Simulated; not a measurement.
# Ga4Cl8H4, r2SCAN: a self-consistent calculation at fixed positions

Program: an electronic-structure code (development build), plane waves with its own PAW datasets. The cell is disordered. It was generated, and needn't be a real material.

## Input

Lengths are in Å, energies in eV and positions fractional. Keys for the starting density, mixing and convergence are left out.

```yaml
crystal:
  lattice:
    - [8.156193, -1.271663, 0.893803]
    - [3.194986, 4.399174, -4.764085]
    - [0.246171, 2.630126, 6.492922]
  atoms:
    - { symbol: Ga, position: [0.991277, 0.197451, 0.942275] }
    - { symbol: Ga, position: [0.748751, 0.575266, 0.851294] }
    - { symbol: Ga, position: [0.041633, 0.780863, 0.037028] }
    - { symbol: Ga, position: [0.689481, 0.404607, 0.374226] }
    - { symbol: Cl, position: [0.713206, 0.084789, 0.582458] }
    - { symbol: Cl, position: [0.340962, 0.340078, 0.256971] }
    - { symbol: Cl, position: [0.429614, 0.982616, 0.381684] }
    - { symbol: Cl, position: [0.671163, 0.045981, 0.982871] }
    - { symbol: Cl, position: [0.133388, 0.363836, 0.631999] }
    - { symbol: Cl, position: [0.414965, 0.476558, 0.919918] }
    - { symbol: Cl, position: [0.977353, 0.602784, 0.368005] }
    - { symbol: Cl, position: [0.355965, 0.921185, 0.938443] }
    - { symbol: H, position: [0.435817, 0.631873, 0.291683] }
    - { symbol: H, position: [0.980637, 0.122078, 0.476388] }
    - { symbol: H, position: [0.099907, 0.908775, 0.562779] }
    - { symbol: H, position: [0.556151, 0.851982, 0.630245] }
kpoints:
  mp_grid: { grid: [3, 3, 3], shift: [0.5, 0.0, 0.5] }
magnetization:
  spin_polarized: false
scf:
  occupations: { method: fermi_dirac, width: 0.0957 }
  lower_state_search: "off"
hamiltonian:
  pseudopotentials: { kind: paw }
  xc: r2scan
basis:
  ecutwfc: 500
```

## Result

- Free energy: -23885.4064 eV per cell, -1492.8379 eV per atom (its zero depends on the PAW datasets)
- Energy extrapolated to zero smearing: -23885.2409 eV per cell
- Valence electrons: 112
- k-points at the start of the run: 14
- Spin: not polarised

Electrons near each atom are the smooth valence density's integral over a sphere (radii in Å: Ga 1.40, Cl 1.28, H 0.66). The spheres may overlap, only waves up to 11 Å⁻¹ are summed, and the values aren't ionic charges.

| Atom | Electrons |
|---|---|
| Ga 1 | 11.42 |
| Ga 2 | 11.41 |
| Ga 3 | 11.40 |
| Ga 4 | 11.41 |
| Cl 5 | 6.02 |
| Cl 6 | 5.97 |
| Cl 7 | 5.95 |
| Cl 8 | 6.09 |
| Cl 9 | 6.05 |
| Cl 10 | 6.04 |
| Cl 11 | 6.07 |
| Cl 12 | 6.03 |
| H 13 | 0.36 |
| H 14 | 0.39 |
| H 15 | 0.42 |
| H 16 | 0.35 |

Long-wave Fourier components of the smooth valence density, as its integral over the cell times exp(-iG·r), in electrons:

| h k l | d, Å | Re | Im |
|---|---|---|---|
| 1 0 0 | 7.839 | 6.50 | 11.8 |
| 0 0 1 | 6.395 | 17.2 | 1.34 |
| 0 1 0 | 6.369 | -8.24 | -7.82 |
| 1 1 0 | 5.971 | 0.79 | -3.74 |
| 0 1 -1 | 5.843 | 7.21 | 8.53 |
| 1 0 1 | 5.513 | 5.77 | 0.37 |
| 1 1 -1 | 4.968 | -2.64 | 1.97 |
| 1 0 -1 | 4.538 | 16.4 | -9.43 |
| 1 -1 1 | 4.445 | -4.73 | 7.03 |
| 1 -1 0 | 4.311 | -4.25 | -11.7 |
| 2 1 0 | 3.953 | 9.47 | 7.98 |
| 1 1 1 | 3.938 | 18.2 | -5.10 |
| 2 0 0 | 3.920 | 2.61 | -4.20 |
| 0 1 1 | 3.809 | 6.15 | 11.2 |

This state isn't known to be the ground state.
